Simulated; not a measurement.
# F6CoRb2Sr, r2SCAN: a self-consistent calculation at fixed positions

Program: an electronic-structure code (development build), plane waves with its own PAW datasets. The cell is a known structure type with other elements put in, then strained and with its atoms displaced. It was generated, and needn't be a real material.

## Input

Lengths are in Å, energies in eV and positions fractional. Keys for the starting density, mixing and convergence are left out.

```yaml
crystal:
  lattice:
    - [0.008109, 6.096423, -0.010968]
    - [6.105949, 0.008109, 0.021398]
    - [3.041364, 3.060295, -4.451679]
  atoms:
    - { symbol: F, position: [0.23313, 0.210122, 0.550649] }
    - { symbol: F, position: [0.793164, 0.780684, 0.437695] }
    - { symbol: Co, position: [0.985373, 0.019697, 0.984808] }
    - { symbol: Rb, position: [0.754082, 0.243919, 0.501937] }
    - { symbol: Rb, position: [0.282913, 0.77701, 0.47397] }
    - { symbol: F, position: [0.240093, 0.19876, 0.001727] }
    - { symbol: F, position: [0.227837, 0.790813, 0.001897] }
    - { symbol: F, position: [0.777627, 0.775364, 0.024959] }
    - { symbol: F, position: [0.784621, 0.218902, 0.008534] }
    - { symbol: Sr, position: [0.489148, 0.518397, 0.990562] }
kpoints:
  mp_grid: { grid: [4, 4, 4], shift: [0.0, 0.0, 0.0] }
magnetization:
  spin_polarized: false
scf:
  occupations: { method: tetrahedron }
  lower_state_search: "off"
hamiltonian:
  pseudopotentials: { kind: paw }
  xc: r2scan
basis:
  ecutwfc: 500
```

## Result

- Free energy: -20111.9504 eV per cell, -2011.1950 eV per atom (its zero depends on the PAW datasets)
- Valence electrons: 87
- k-points at the start of the run: 36
- Spin: not polarised

Electrons near each atom are the smooth valence density's integral over a sphere (radii in Å: F 0.96, Co 1.39, Rb 1.40, Sr 1.40). The spheres may overlap, only waves up to 11 Å⁻¹ are summed, and the values aren't ionic charges.

| Atom | Electrons |
|---|---|
| F 1 | 6.74 |
| F 2 | 6.73 |
| Co 3 | 17.80 |
| Rb 4 | 7.45 |
| Rb 5 | 7.45 |
| F 6 | 6.74 |
| F 7 | 6.75 |
| F 8 | 6.78 |
| F 9 | 6.82 |
| Sr 10 | 8.06 |

Long-wave Fourier components of the smooth valence density, as its integral over the cell times exp(-iG·r), in electrons:

| h k l | d, Å | Re | Im |
|---|---|---|---|
| 0 1 0 | 5.054 | 18.0 | -0.84 |
| 1 0 1 | 5.040 | 14.8 | 1.19 |
| 1 0 0 | 5.024 | 12.9 | 0.60 |
| 0 1 1 | 5.021 | 16.0 | -0.10 |
| 0 0 1 | 4.457 | 22.4 | -1.08 |
| 1 1 1 | 4.320 | 22.9 | 1.39 |
| 1 -1 0 | 4.308 | 22.0 | 1.79 |
| 1 -1 1 | 3.109 | 15.7 | 4.04 |
| 1 1 0 | 3.106 | 16.2 | -2.68 |
| 1 1 2 | 3.098 | 16.6 | 1.77 |
| 1 -1 -1 | 3.086 | 15.9 | 1.79 |
| 0 2 1 | 3.053 | 17.1 | -1.95 |
| 2 0 1 | 3.048 | 15.4 | 4.90 |
| 0 1 -1 | 2.679 | 4.71 | -1.35 |

This state isn't known to be the ground state.
